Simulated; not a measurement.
# Eu3GaO, PBE: a self-consistent calculation at fixed positions

Program: an electronic-structure code (development build), plane waves with its own PAW datasets. The cell is a known structure type with other elements put in, then strained and with its atoms displaced. It was generated, and needn't be a real material.

## Input

Lengths are in Å, energies in eV and positions fractional. Keys for the starting density, mixing and convergence are left out.

```yaml
crystal:
  lattice:
    - [4.961557, 0.001356, 0.002644]
    - [0.001356, 4.951556, 0.00505]
    - [0.002644, 0.00505, 4.960606]
  atoms:
    - { symbol: Eu, position: [0.500139, 0.003406, 0.997429] }
    - { symbol: Eu, position: [0.993366, 0.50321, 0.001602] }
    - { symbol: Eu, position: [0.985669, 0.988481, 0.492102] }
    - { symbol: Ga, position: [0.493706, 0.503231, 0.503037] }
    - { symbol: O, position: [0.003317, 0.998953, 0.003236] }
kpoints:
  mp_grid: { grid: [4, 4, 4], shift: [0.5, 0.0, 0.0] }
magnetization:
  spin_polarized: false
scf:
  occupations: { method: fermi_dirac }
  lower_state_search: "off"
hamiltonian:
  pseudopotentials: { kind: paw }
  xc: pbe
basis:
  ecutwfc: 420
```

## Result

- Free energy: -30634.4490 eV per cell, -6126.8898 eV per atom (its zero depends on the PAW datasets)
- Energy extrapolated to zero smearing: -30633.2488 eV per cell
- Valence electrons: 70
- k-points at the start of the run: 32
- Spin: not polarised

Electrons near each atom are the smooth valence density's integral over a sphere (radii in Å: Eu 1.40, Ga 1.40, O 0.95). The spheres may overlap, only waves up to 11 Å⁻¹ are summed, and the values aren't ionic charges.

| Atom | Electrons |
|---|---|
| Eu 1 | 14.79 |
| Eu 2 | 14.80 |
| Eu 3 | 14.80 |
| Ga 4 | 11.83 |
| O 5 | 5.65 |

Long-wave Fourier components of the smooth valence density, as its integral over the cell times exp(-iG·r), in electrons:

| h k l | d, Å | Re | Im |
|---|---|---|---|
| 1 0 0 | 4.962 | 7.37 | 1.22 |
| 0 0 1 | 4.961 | 7.44 | -0.48 |
| 0 1 0 | 4.952 | 7.39 | 1.22 |
| 1 0 1 | 3.510 | 3.90 | -1.34 |
| 0 1 1 | 3.508 | 3.88 | -1.51 |
| 1 0 -1 | 3.506 | 3.78 | 0.89 |
| 1 1 0 | 3.506 | 3.66 | 1.89 |
| 1 -1 0 | 3.504 | 3.81 | -0.25 |
| 0 1 -1 | 3.501 | 3.80 | -0.41 |
| 1 1 1 | 2.866 | -31.9 | -2.14 |
| 1 -1 -1 | 2.863 | -32.0 | -1.13 |
| 1 -1 1 | 2.861 | -32.0 | -2.00 |
| 1 1 -1 | 2.860 | -32.0 | -1.28 |
| 2 0 0 | 2.481 | 35.6 | 2.55 |

This state isn't known to be the ground state.
